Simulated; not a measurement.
# Au2Tl2Cl8, a composed functional: a self-consistent calculation at fixed positions

Program: an electronic-structure code (development build), plane waves with its own PAW datasets. The cell is disordered. It was generated, and needn't be a real material.

## Input

Lengths are in Å, energies in eV and positions fractional. Keys for the starting density, mixing and convergence are left out.

```yaml
crystal:
  lattice:
    - [7.920282, -0.670586, -0.728144]
    - [-0.097046, 5.783877, 0.1965]
    - [-0.293364, -0.242829, 7.593543]
  atoms:
    - { symbol: Au, position: [0.724433, 0.08627, 0.932066] }
    - { symbol: Au, position: [0.534321, 0.558978, 0.951612] }
    - { symbol: Tl, position: [0.383083, 0.972879, 0.613725] }
    - { symbol: Tl, position: [0.098155, 0.276202, 0.162779] }
    - { symbol: Cl, position: [0.185224, 0.36186, 0.764856] }
    - { symbol: Cl, position: [0.414954, 0.608934, 0.3195] }
    - { symbol: Cl, position: [0.044068, 0.636479, 0.481258] }
    - { symbol: Cl, position: [0.701931, 0.406454, 0.502609] }
    - { symbol: Cl, position: [0.479771, 0.141689, 0.227171] }
    - { symbol: Cl, position: [0.914043, 0.041949, 0.60605] }
    - { symbol: Cl, position: [0.221223, 0.839855, 0.971771] }
    - { symbol: Cl, position: [0.751781, 0.814429, 0.287114] }
kpoints:
  mp_grid: { grid: [3, 3, 3], shift: [0.5, 0.0, 0.0] }
magnetization:
  spin_polarized: false
scf:
  occupations: { method: gaussian, width: 0.1412 }
  lower_state_search: "off"
hamiltonian:
  pseudopotentials: { kind: paw }
  xc:
    exchange: { pbe: { weight: 1.0, kappa: 0.721, mu: 0.1568 } }
    correlation: pbe
basis:
  ecutwfc: 420
```

## Result

- Free energy: -57281.4302 eV per cell, -4773.4525 eV per atom (its zero depends on the PAW datasets)
- Energy extrapolated to zero smearing: -57281.3490 eV per cell
- Valence electrons: 120
- k-points at the start of the run: 14
- Spin: not polarised

Electrons near each atom are the smooth valence density's integral over a sphere (radii in Å: Au 1.40, Tl 1.40, Cl 1.28). The spheres may overlap, only waves up to 11 Å⁻¹ are summed, and the values aren't ionic charges.

| Atom | Electrons |
|---|---|
| Au 1 | 17.46 |
| Au 2 | 17.43 |
| Tl 3 | 11.07 |
| Tl 4 | 11.07 |
| Cl 5 | 5.99 |
| Cl 6 | 6.01 |
| Cl 7 | 5.97 |
| Cl 8 | 5.92 |
| Cl 9 | 5.98 |
| Cl 10 | 5.93 |
| Cl 11 | 6.02 |
| Cl 12 | 5.94 |

Long-wave Fourier components of the smooth valence density, as its integral over the cell times exp(-iG·r), in electrons:

| h k l | d, Å | Re | Im |
|---|---|---|---|
| 1 0 0 | 7.875 | -17.4 | 4.39 |
| 0 0 1 | 7.541 | 15.9 | 2.78 |
| 1 0 -1 | 5.829 | -10.6 | 10.9 |
| 0 1 0 | 5.756 | 5.20 | -6.44 |
| 1 0 1 | 5.130 | -14.0 | 4.16 |
| 1 -1 0 | 4.897 | 1.33 | 17.3 |
| 0 1 -1 | 4.599 | -2.24 | -14.7 |
| 0 1 1 | 4.553 | -0.95 | 0.61 |
| 1 1 0 | 4.432 | 8.99 | -1.14 |
| 1 -1 -1 | 4.245 | 9.81 | 26.2 |
| 1 -1 1 | 3.982 | 10.7 | 11.4 |
| 1 1 -1 | 3.962 | 14.9 | -7.18 |
| 2 0 0 | 3.937 | 0.02 | -10.6 |
| 0 0 2 | 3.771 | 16.1 | 5.57 |

This state isn't known to be the ground state.
